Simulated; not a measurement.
# Cd2Sb2Ca, PBE: a self-consistent calculation at fixed positions

Program: an electronic-structure code (development build), plane waves with its own PAW datasets. The cell is strained, with displaced atoms. It was generated, and needn't be a real material.

## Input

Lengths are in Å, energies in eV and positions fractional. Keys for the starting density, mixing and convergence are left out.

```yaml
crystal:
  lattice:
    - [2.266724, 4.001013, -0.038729]
    - [-2.330794, 4.038004, -0.042255]
    - [0.005763, -0.076405, 7.35777]
  atoms:
    - { symbol: Cd, position: [0.344116, 0.348309, 0.609293] }
    - { symbol: Cd, position: [0.666978, 0.711945, 0.337827] }
    - { symbol: Sb, position: [0.384146, 0.357833, 0.236669] }
    - { symbol: Sb, position: [0.728453, 0.576882, 0.736542] }
    - { symbol: Ca, position: [0.972516, 0.04862, 0.016498] }
kpoints:
  mp_grid: { grid: [5, 5, 3], shift: [0.5, 0.5, 0.0] }
magnetization:
  spin_polarized: false
scf:
  occupations: { method: fermi_dirac }
  lower_state_search: "off"
hamiltonian:
  pseudopotentials: { kind: paw }
  xc: pbe
basis:
  ecutwfc: 420
```

## Result

- Free energy: -31295.9982 eV per cell, -6259.1996 eV per atom (its zero depends on the PAW datasets)
- Energy extrapolated to zero smearing: -31295.9952 eV per cell
- Valence electrons: 80
- k-points at the start of the run: 38
- Spin: not polarised

Electrons near each atom are the smooth valence density's integral over a sphere (radii in Å: Cd 1.40, Sb 1.40, Ca 1.40). The spheres may overlap, only waves up to 11 Å⁻¹ are summed, and the values aren't ionic charges.

| Atom | Electrons |
|---|---|
| Cd 1 | 18.87 |
| Cd 2 | 18.83 |
| Sb 3 | 13.37 |
| Sb 4 | 13.28 |
| Ca 5 | 8.47 |

Long-wave Fourier components of the smooth valence density, as its integral over the cell times exp(-iG·r), in electrons:

| h k l | d, Å | Re | Im |
|---|---|---|---|
| 0 0 1 | 7.357 | -15.3 | -4.85 |
| 1 1 0 | 4.019 | -14.5 | 3.60 |
| 0 1 0 | 4.018 | -22.9 | -3.11 |
| 1 0 0 | 3.963 | -19.4 | 5.34 |
| 0 0 2 | 3.678 | -17.9 | -6.19 |
| 1 1 -1 | 3.557 | 14.1 | -6.78 |
| 0 1 -1 | 3.543 | 7.46 | 4.50 |
| 0 1 1 | 3.510 | 21.8 | -6.82 |
| 1 0 -1 | 3.502 | 13.6 | -4.05 |
| 1 1 1 | 3.497 | 17.9 | -2.29 |
| 1 0 1 | 3.476 | 17.9 | 8.97 |
| 1 1 -2 | 2.741 | -7.88 | 9.39 |
| 0 1 -2 | 2.729 | 38.5 | -12.0 |
| 1 0 -2 | 2.708 | 32.6 | -10.1 |

This state isn't known to be the ground state.
